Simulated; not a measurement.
# Pd4P4Se4, PBE: a self-consistent calculation at fixed positions

Program: an electronic-structure code (development build), plane waves with its own PAW datasets. The cell is a known structure type with other elements put in, then strained and with its atoms displaced. It was generated, and needn't be a real material.

## Input

Lengths are in Å, energies in eV and positions fractional. Keys for the starting density, mixing and convergence are left out.

```yaml
crystal:
  lattice:
    - [5.988293, 0.125825, 0.037601]
    - [0.125825, 6.373518, 0.036417]
    - [0.037601, 0.036417, 5.83629]
  atoms:
    - { symbol: Pd, position: [0.027955, 0.05837, 0.026525] }
    - { symbol: Pd, position: [0.430491, 0.029581, 0.520968] }
    - { symbol: Pd, position: [0.46436, 0.531508, 0.003389] }
    - { symbol: Pd, position: [0.971281, 0.504889, 0.48667] }
    - { symbol: P, position: [0.608576, 0.616711, 0.638713] }
    - { symbol: P, position: [0.855501, 0.397377, 0.126312] }
    - { symbol: P, position: [0.172592, 0.874397, 0.385923] }
    - { symbol: P, position: [0.446697, 0.059102, 0.897846] }
    - { symbol: Se, position: [0.334965, 0.422176, 0.380818] }
    - { symbol: Se, position: [0.135883, 0.580536, 0.861739] }
    - { symbol: Se, position: [0.918394, 0.124777, 0.64266] }
    - { symbol: Se, position: [0.615432, 0.866949, 0.1618] }
kpoints:
  mp_grid: { grid: [3, 3, 3], shift: [0.5, 0.0, 0.0] }
magnetization:
  spin_polarized: false
scf:
  occupations: { method: fermi_dirac }
  lower_state_search: "off"
hamiltonian:
  pseudopotentials: { kind: paw }
  xc: pbe
basis:
  ecutwfc: 420
```

## Result

- Free energy: -52789.2636 eV per cell, -4399.1053 eV per atom (its zero depends on the PAW datasets)
- Energy extrapolated to zero smearing: -52789.1633 eV per cell
- Valence electrons: 156
- k-points at the start of the run: 14
- Spin: not polarised

Electrons near each atom are the smooth valence density's integral over a sphere (radii in Å: Pd 1.40, P 1.39, Se 1.40). The spheres may overlap, only waves up to 11 Å⁻¹ are summed, and the values aren't ionic charges.

| Atom | Electrons |
|---|---|
| Pd 1 | 17.33 |
| Pd 2 | 17.73 |
| Pd 3 | 17.74 |
| Pd 4 | 17.63 |
| P 5 | 4.38 |
| P 6 | 4.44 |
| P 7 | 4.84 |
| P 8 | 4.67 |
| Se 9 | 15.20 |
| Se 10 | 15.31 |
| Se 11 | 14.98 |
| Se 12 | 15.15 |

Long-wave Fourier components of the smooth valence density, as the integral over the cell of the density times exp(-iG·r), in electrons:

| h k l | d, Å | Re | Im |
|---|---|---|---|
| 0 1 0 | 6.369 | -6.07 | -2.78 |
| 1 0 0 | 5.984 | 2.92 | -16.0 |
| 0 0 1 | 5.836 | -2.21 | -2.01 |
| 1 1 0 | 4.452 | -3.69 | 1.15 |
| 0 1 1 | 4.328 | 4.97 | 14.6 |
| 0 1 -1 | 4.278 | -5.49 | 13.9 |
| 1 -1 0 | 4.275 | 0.77 | 28.4 |
| 1 0 1 | 4.204 | -1.68 | 19.1 |
| 1 0 -1 | 4.152 | -5.37 | -15.6 |
| 1 1 1 | 3.570 | 29.6 | 11.0 |
| 1 1 -1 | 3.511 | 30.6 | -12.0 |
| 1 -1 1 | 3.451 | 29.0 | 2.18 |
| 1 -1 -1 | 3.447 | 24.0 | 27.5 |
| 0 2 0 | 3.185 | 56.8 | -17.7 |

This state isn't known to be the ground state.
